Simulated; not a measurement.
# TiRh, revPBE: a self-consistent calculation at fixed positions

Program: an electronic-structure code (development build), plane waves with its own PAW datasets. The cell is a known structure type with other elements put in, at an estimated volume. It was generated, and needn't be a real material.

## Input

Lengths are in Å, energies in eV and positions fractional. Keys for the starting density, mixing and convergence are left out.

```yaml
crystal:
  lattice:
    - [3.16733485, 0.0, 0.0]
    - [0.0, 3.16733485, 0.0]
    - [0.0, 0.0, 3.16733485]
  atoms:
    - { symbol: Ti, position: [0.5, 0.5, 0.5] }
    - { symbol: Rh, position: [0.0, 0.0, 0.0] }
kpoints:
  mp_grid: { grid: [6, 6, 6], shift: [0.0, 0.0, 0.0] }
magnetization:
  spin_polarized: false
scf:
  occupations: { method: fermi_dirac }
  lower_state_search: "off"
hamiltonian:
  pseudopotentials: { kind: paw }
  xc: revpbe
basis:
  ecutwfc: 420
```

## Result

- Free energy: -8912.4572 eV per cell, -4456.2286 eV per atom (its zero depends on the PAW datasets)
- Energy extrapolated to zero smearing: -8912.4138 eV per cell
- Valence electrons: 29
- k-points at the start of the run: 20
- Spin: not polarised

Electrons near each atom are the smooth valence density's integral over a sphere (radii in Å: Ti 1.40, Rh 1.40). The spheres may overlap, only waves up to 11 Å⁻¹ are summed, and the values aren't ionic charges.

| Atom | Electrons |
|---|---|
| Ti 1 | 10.88 |
| Rh 2 | 16.28 |

Long-wave Fourier components of the smooth valence density, as its integral over the cell times exp(-iG·r), in electrons:

| h k l | d, Å | Re | Im |
|---|---|---|---|
| 0 0 1 | 3.167 | 3.63 | 0.00 |
| 0 1 0 | 3.167 | 3.63 | 0.00 |
| 1 0 0 | 3.167 | 3.63 | 0.00 |
| 0 1 1 | 2.240 | 13.3 | 0.00 |
| 0 1 -1 | 2.240 | 13.3 | 0.00 |
| 1 0 1 | 2.240 | 13.3 | 0.00 |
| 1 0 -1 | 2.240 | 13.3 | 0.00 |
| 1 1 0 | 2.240 | 13.3 | 0.00 |
| 1 -1 0 | 2.240 | 13.3 | 0.00 |
| 1 1 1 | 1.829 | 1.44 | 0.00 |
| 1 1 -1 | 1.829 | 1.44 | 0.00 |
| 1 -1 1 | 1.829 | 1.44 | 0.00 |
| 1 -1 -1 | 1.829 | 1.44 | 0.00 |
| 0 0 2 | 1.584 | 7.63 | 0.00 |

This state isn't known to be the ground state.
